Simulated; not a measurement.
# Yb2Au2Sb2, PBE: a self-consistent calculation at fixed positions

Program: an electronic-structure code (development build), plane waves with its own PAW datasets. The cell is strained, with displaced atoms. It was generated, and needn't be a real material.

## Input

Lengths are in Å, energies in eV and positions fractional. Keys for the starting density, mixing and convergence are left out.

```yaml
crystal:
  lattice:
    - [4.574739, 0.092617, 0.045255]
    - [-2.207161, 4.013992, -0.012973]
    - [0.08127, 0.02002, 8.131538]
  atoms:
    - { symbol: Yb, position: [0.986729, 0.99581, 0.243361] }
    - { symbol: Yb, position: [0.967641, 0.992241, 0.743258] }
    - { symbol: Au, position: [0.316817, 0.651872, 0.043379] }
    - { symbol: Au, position: [0.695986, 0.358164, 0.545638] }
    - { symbol: Sb, position: [0.301532, 0.647097, 0.479397] }
    - { symbol: Sb, position: [0.665182, 0.352986, 0.983073] }
kpoints:
  mp_grid: { grid: [5, 5, 3], shift: [0.5, 0.0, 0.0] }
magnetization:
  spin_polarized: false
scf:
  occupations: { method: fermi_dirac }
  lower_state_search: "off"
hamiltonian:
  pseudopotentials: { kind: paw }
  xc: pbe
basis:
  ecutwfc: 420
```

## Result

- Free energy: -66861.9155 eV per cell, -11143.6526 eV per atom (its zero depends on the PAW datasets)
- Energy extrapolated to zero smearing: -66861.8425 eV per cell
- Valence electrons: 116
- k-points at the start of the run: 38
- Spin: not polarised

Electrons near each atom are the smooth valence density's integral over a sphere (radii in Å: Yb 1.40, Au 1.40, Sb 1.40). The spheres may overlap, only waves up to 11 Å⁻¹ are summed, and the values aren't ionic charges.

| Atom | Electrons |
|---|---|
| Yb 1 | 22.00 |
| Yb 2 | 22.00 |
| Au 3 | 17.96 |
| Au 4 | 17.97 |
| Sb 5 | 13.27 |
| Sb 6 | 13.25 |

Long-wave Fourier components of the smooth valence density, as the integral over the cell of the density times exp(-iG·r), in electrons:

| h k l | d, Å | Re | Im |
|---|---|---|---|
| 0 0 1 | 8.130 | 0.09 | -0.08 |
| 0 0 2 | 4.065 | 7.80 | -13.5 |
| 0 1 0 | 4.058 | 7.31 | 1.99 |
| 1 0 0 | 4.053 | 17.8 | 4.92 |
| 1 -1 0 | 3.917 | 12.4 | 3.02 |
| 1 0 1 | 3.656 | -14.4 | -6.08 |
| 0 1 1 | 3.637 | 8.09 | 4.30 |
| 0 1 -1 | 3.625 | -6.91 | 4.65 |
| 1 0 -1 | 3.599 | 8.37 | -5.58 |
| 1 -1 1 | 3.549 | 8.65 | 4.32 |
| 1 -1 -1 | 3.508 | -4.62 | 4.32 |
| 1 0 2 | 2.899 | -44.4 | -5.01 |
| 0 1 2 | 2.878 | -53.6 | 1.30 |
| 0 1 -2 | 2.866 | -53.1 | -2.83 |

This state isn't known to be the ground state.
